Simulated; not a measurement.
# Pd2CeGa3, PBE: a self-consistent calculation at fixed positions

Program: an electronic-structure code (development build), plane waves with its own PAW datasets. The cell is strained, with displaced atoms. It was generated, and needn't be a real material.

## Input

Lengths are in Å, energies in eV and positions fractional. Keys for the starting density, mixing and convergence are left out.

```yaml
crystal:
  lattice:
    - [5.513693, -0.087135, -0.066417]
    - [-2.832308, 4.940244, 0.009125]
    - [-0.052354, -0.021921, 4.137836]
  atoms:
    - { symbol: Pd, position: [0.330325, 0.680897, 0.015942] }
    - { symbol: Pd, position: [0.688851, 0.343724, 0.049099] }
    - { symbol: Ce, position: [0.964885, 0.960052, 0.054394] }
    - { symbol: Ga, position: [0.507455, 0.006698, 0.532474] }
    - { symbol: Ga, position: [0.524381, 0.52609, 0.499355] }
    - { symbol: Ga, position: [0.018546, 0.522824, 0.489669] }
kpoints:
  mp_grid: { grid: [4, 4, 4], shift: [0.0, 0.0, 0.0] }
magnetization:
  spin_polarized: false
scf:
  occupations: { method: fermi_dirac }
  lower_state_search: "off"
hamiltonian:
  pseudopotentials: { kind: paw }
  xc: pbe
basis:
  ecutwfc: 420
```

## Result

- Free energy: -31873.9883 eV per cell, -5312.3314 eV per atom (its zero depends on the PAW datasets)
- Energy extrapolated to zero smearing: -31873.8664 eV per cell
- Valence electrons: 87
- k-points at the start of the run: 36
- Spin: not polarised

Electrons near each atom are the smooth valence density's integral over a sphere (radii in Å: Pd 1.40, Ce 1.40, Ga 1.40). The spheres may overlap, only waves up to 11 Å⁻¹ are summed, and the values aren't ionic charges.

| Atom | Electrons |
|---|---|
| Pd 1 | 17.50 |
| Pd 2 | 17.46 |
| Ce 3 | 9.30 |
| Ga 4 | 12.14 |
| Ga 5 | 12.14 |
| Ga 6 | 12.31 |

Long-wave Fourier components of the smooth valence density, as its integral over the cell times exp(-iG·r), in electrons:

| h k l | d, Å | Re | Im |
|---|---|---|---|
| 0 1 0 | 4.895 | -17.8 | 6.13 |
| 1 -1 0 | 4.868 | -20.5 | -0.68 |
| 1 0 0 | 4.739 | -16.1 | 3.46 |
| 0 0 1 | 4.137 | 2.92 | -6.69 |
| 1 -1 -1 | 3.178 | 2.30 | 0.34 |
| 0 1 -1 | 3.176 | 3.68 | -3.47 |
| 1 0 -1 | 3.158 | 0.86 | 2.48 |
| 0 1 1 | 3.143 | 0.89 | 3.52 |
| 1 -1 1 | 3.127 | -2.07 | -0.01 |
| 1 0 1 | 3.076 | 5.87 | -1.68 |
| 1 -2 0 | 2.847 | 17.2 | 0.56 |
| 1 1 0 | 2.770 | 16.1 | -0.89 |
| 2 -1 0 | 2.755 | 16.5 | 1.38 |
| 0 2 0 | 2.447 | 15.9 | -2.51 |

This state isn't known to be the ground state.
